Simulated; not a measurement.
# Cu4Bi4S8, PBE: a self-consistent calculation at fixed positions

Program: an electronic-structure code (development build), plane waves with its own PAW datasets. The cell is strained, with displaced atoms. It was generated, and needn't be a real material.

## Input

Lengths are in Å, energies in eV and positions fractional. Keys for the starting density, mixing and convergence are left out.

```yaml
crystal:
  lattice:
    - [6.371366, 0.03799, -0.111771]
    - [0.024223, 4.055581, 0.062939]
    - [-0.265086, 0.234112, 14.757913]
  atoms:
    - { symbol: Cu, position: [0.756035, 0.749177, 0.17672] }
    - { symbol: Cu, position: [0.732072, 0.224944, 0.678651] }
    - { symbol: Cu, position: [0.259187, 0.807634, 0.339416] }
    - { symbol: Cu, position: [0.242041, 0.281127, 0.832547] }
    - { symbol: Bi, position: [0.238189, 0.236337, 0.062442] }
    - { symbol: Bi, position: [0.285735, 0.772225, 0.549632] }
    - { symbol: Bi, position: [0.696485, 0.232447, 0.423521] }
    - { symbol: Bi, position: [0.811367, 0.743978, 0.938969] }
    - { symbol: S, position: [0.609084, 0.248054, 0.115037] }
    - { symbol: S, position: [0.885221, 0.675867, 0.608995] }
    - { symbol: S, position: [0.151214, 0.237015, 0.392859] }
    - { symbol: S, position: [0.3497, 0.732723, 0.902134] }
    - { symbol: S, position: [0.129804, 0.734378, 0.181153] }
    - { symbol: S, position: [0.396995, 0.215366, 0.675283] }
    - { symbol: S, position: [0.598964, 0.752696, 0.324769] }
    - { symbol: S, position: [0.856173, 0.242706, 0.806711] }
kpoints:
  mp_grid: { grid: [3, 5, 2], shift: [0.5, 0.0, 0.5] }
magnetization:
  spin_polarized: false
scf:
  occupations: { method: fermi_dirac }
  lower_state_search: "off"
hamiltonian:
  pseudopotentials: { kind: paw }
  xc: pbe
basis:
  ecutwfc: 420
```

## Result

- Free energy: -83305.4961 eV per cell, -5206.5935 eV per atom (its zero depends on the PAW datasets)
- Energy extrapolated to zero smearing: -83305.4345 eV per cell
- Valence electrons: 184
- k-points at the start of the run: 15
- Spin: not polarised

Electrons near each atom are the smooth valence density's integral over a sphere (radii in Å: Cu 1.40, Bi 1.40, S 1.32). The spheres may overlap, only waves up to 11 Å⁻¹ are summed, and the values aren't ionic charges.

| Atom | Electrons |
|---|---|
| Cu 1 | 18.45 |
| Cu 2 | 19.00 |
| Cu 3 | 18.91 |
| Cu 4 | 18.42 |
| Bi 5 | 12.70 |
| Bi 6 | 12.61 |
| Bi 7 | 12.69 |
| Bi 8 | 12.56 |
| S 9 | 5.34 |
| S 10 | 5.19 |
| S 11 | 5.40 |
| S 12 | 5.24 |
| S 13 | 5.26 |
| S 14 | 5.34 |
| S 15 | 5.47 |
| S 16 | 5.41 |

Long-wave Fourier components of the smooth valence density, as the integral over the cell of the density times exp(-iG·r), in electrons:

| h k l | d, Å | Re | Im |
|---|---|---|---|
| 0 0 1 | 14.745 | -1.04 | -2.10 |
| 0 0 2 | 7.373 | -11.2 | 5.32 |
| 1 0 0 | 6.368 | -4.39 | -2.91 |
| 1 0 -1 | 5.924 | 10.4 | -2.07 |
| 1 0 1 | 5.771 | 7.68 | 3.63 |
| 0 0 3 | 4.915 | 1.35 | -5.43 |
| 1 0 -2 | 4.907 | -29.5 | -10.8 |
| 1 0 2 | 4.736 | 30.2 | -8.29 |
| 0 1 0 | 4.054 | 6.95 | -0.87 |
| 1 0 -3 | 3.960 | -5.88 | -1.62 |
| 0 1 1 | 3.941 | 37.2 | -7.69 |
| 0 1 -1 | 3.877 | -51.5 | 4.52 |
| 1 0 3 | 3.825 | -6.93 | 8.60 |
| 0 0 4 | 3.686 | -39.6 | 5.91 |

This state isn't known to be the ground state.
